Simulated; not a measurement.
# Cs2InAgCl6, PBE: a self-consistent calculation at fixed positions

Program: an electronic-structure code (development build), plane waves with its own PAW datasets. The cell is strained, with displaced atoms. It was generated, and needn't be a real material.

## Input

Lengths are in Å, energies in eV and positions fractional. Keys for the starting density, mixing and convergence are left out.

```yaml
crystal:
  lattice:
    - [0.032871, 5.280435, 5.087613]
    - [5.473163, -0.332851, 5.453335]
    - [5.046144, 5.219138, 0.094168]
  atoms:
    - { symbol: Cs, position: [0.248719, 0.219482, 0.245944] }
    - { symbol: Cs, position: [0.773194, 0.746837, 0.743583] }
    - { symbol: In, position: [0.020787, 0.016796, 0.97432] }
    - { symbol: Ag, position: [0.507378, 0.503348, 0.470071] }
    - { symbol: Cl, position: [0.734547, 0.232289, 0.251617] }
    - { symbol: Cl, position: [0.23066, 0.776086, 0.23683] }
    - { symbol: Cl, position: [0.234041, 0.779532, 0.74405] }
    - { symbol: Cl, position: [0.799761, 0.224747, 0.736247] }
    - { symbol: Cl, position: [0.247685, 0.256069, 0.736928] }
    - { symbol: Cl, position: [0.772047, 0.753164, 0.212451] }
kpoints:
  mp_grid: { grid: [3, 3, 3], shift: [0.5, 0.5, 0.5] }
magnetization:
  spin_polarized: false
scf:
  occupations: { method: fermi_dirac }
  lower_state_search: "off"
hamiltonian:
  pseudopotentials: { kind: paw }
  xc: pbe
basis:
  ecutwfc: 420
```

## Result

- Free energy: -31020.3974 eV per cell, -3102.0397 eV per atom (its zero depends on the PAW datasets)
- Energy extrapolated to zero smearing: -31020.3973 eV per cell
- Valence electrons: 92
- k-points at the start of the run: 14
- Spin: not polarised

Electrons near each atom are the smooth valence density's integral over a sphere (radii in Å: Cs 1.40, In 1.40, Ag 1.40, Cl 1.28). The spheres may overlap, only waves up to 11 Å⁻¹ are summed, and the values aren't ionic charges.

| Atom | Electrons |
|---|---|
| Cs 1 | 6.69 |
| Cs 2 | 6.69 |
| In 3 | 11.40 |
| Ag 4 | 17.84 |
| Cl 5 | 6.22 |
| Cl 6 | 6.22 |
| Cl 7 | 6.24 |
| Cl 8 | 6.23 |
| Cl 9 | 6.25 |
| Cl 10 | 6.21 |

Long-wave Fourier components of the smooth valence density, as its integral over the cell times exp(-iG·r), in electrons:

| h k l | d, Å | Re | Im |
|---|---|---|---|
| 0 1 0 | 6.545 | -1.22 | -0.70 |
| 1 1 1 | 6.031 | -5.95 | -2.81 |
| 1 0 0 | 5.963 | -1.58 | -0.94 |
| 0 0 1 | 5.874 | -5.34 | -1.31 |
| 1 0 1 | 5.401 | 26.1 | 5.62 |
| 0 1 1 | 5.218 | 25.6 | 4.29 |
| 1 1 0 | 5.204 | 25.6 | -3.36 |
| 1 -1 0 | 3.893 | 23.9 | -2.93 |
| 1 2 1 | 3.852 | 22.7 | 0.52 |
| 0 1 -1 | 3.837 | 22.4 | -2.67 |
| 2 1 1 | 3.664 | 22.0 | 1.71 |
| 1 1 2 | 3.627 | 21.1 | 6.48 |
| 1 0 -1 | 3.538 | 20.9 | -6.89 |
| 1 -1 1 | 3.375 | -7.19 | -0.85 |

This state isn't known to be the ground state.
